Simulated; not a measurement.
# Pt4As8, PBE: a self-consistent calculation at fixed positions

Program: an electronic-structure code (development build), plane waves with its own PAW datasets. The cell is strained, with displaced atoms. It was generated, and needn't be a real material.

## Input

Lengths are in Å, energies in eV and positions fractional. Keys for the starting density, mixing and convergence are left out.

```yaml
crystal:
  lattice:
    - [5.935381, -0.19191, 0.063639]
    - [-0.19191, 6.352711, 0.245696]
    - [0.063639, 0.245696, 5.945371]
  atoms:
    - { symbol: Pt, position: [0.000322, 0.004655, 0.002338] }
    - { symbol: Pt, position: [0.491161, 0.997449, 0.503996] }
    - { symbol: Pt, position: [0.498626, 0.507082, 0.995141] }
    - { symbol: Pt, position: [0.998024, 0.498967, 0.501568] }
    - { symbol: As, position: [0.386534, 0.378616, 0.380024] }
    - { symbol: As, position: [0.114983, 0.612738, 0.886033] }
    - { symbol: As, position: [0.88274, 0.125017, 0.607192] }
    - { symbol: As, position: [0.6105, 0.885399, 0.116785] }
    - { symbol: As, position: [0.61321, 0.613971, 0.618492] }
    - { symbol: As, position: [0.893087, 0.39031, 0.115331] }
    - { symbol: As, position: [0.109388, 0.878113, 0.386013] }
    - { symbol: As, position: [0.37942, 0.113716, 0.887743] }
kpoints:
  mp_grid: { grid: [3, 3, 3], shift: [0.5, 0.5, 0.5] }
magnetization:
  spin_polarized: false
scf:
  occupations: { method: fermi_dirac }
  lower_state_search: "off"
hamiltonian:
  pseudopotentials: { kind: paw }
  xc: pbe
basis:
  ecutwfc: 420
```

## Result

- Free energy: -88945.9495 eV per cell, -7412.1625 eV per atom (its zero depends on the PAW datasets)
- Energy extrapolated to zero smearing: -88945.9181 eV per cell
- Valence electrons: 192
- k-points at the start of the run: 14
- Spin: not polarised

Electrons near each atom are the smooth valence density's integral over a sphere (radii in Å: Pt 1.40, As 1.40). The spheres may overlap, only waves up to 11 Å⁻¹ are summed, and the values aren't ionic charges.

| Atom | Electrons |
|---|---|
| Pt 1 | 17.17 |
| Pt 2 | 17.13 |
| Pt 3 | 17.21 |
| Pt 4 | 17.18 |
| As 5 | 14.17 |
| As 6 | 14.26 |
| As 7 | 14.19 |
| As 8 | 14.19 |
| As 9 | 14.23 |
| As 10 | 14.24 |
| As 11 | 14.23 |
| As 12 | 14.23 |

Long-wave Fourier components of the smooth valence density, as its integral over the cell times exp(-iG·r), in electrons:

| h k l | d, Å | Re | Im |
|---|---|---|---|
| 0 1 0 | 6.327 | -0.94 | 0.00 |
| 0 0 1 | 5.930 | 0.07 | -0.09 |
| 1 0 0 | 5.926 | 0.51 | -1.51 |
| 0 1 1 | 4.513 | -0.43 | -0.26 |
| 1 -1 0 | 4.470 | -1.09 | 0.31 |
| 1 0 1 | 4.245 | -0.36 | -2.23 |
| 1 1 0 | 4.194 | -1.29 | -2.41 |
| 0 1 -1 | 4.162 | -0.29 | 1.73 |
| 1 0 -1 | 4.140 | -0.28 | 0.00 |
| 1 -1 -1 | 3.637 | 13.7 | 1.90 |
| 1 1 1 | 3.545 | 12.8 | 0.19 |
| 1 -1 1 | 3.506 | 13.0 | 1.25 |
| 1 1 -1 | 3.314 | 8.54 | -0.83 |
| 0 2 0 | 3.164 | 54.1 | -1.14 |

This state isn't known to be the ground state.
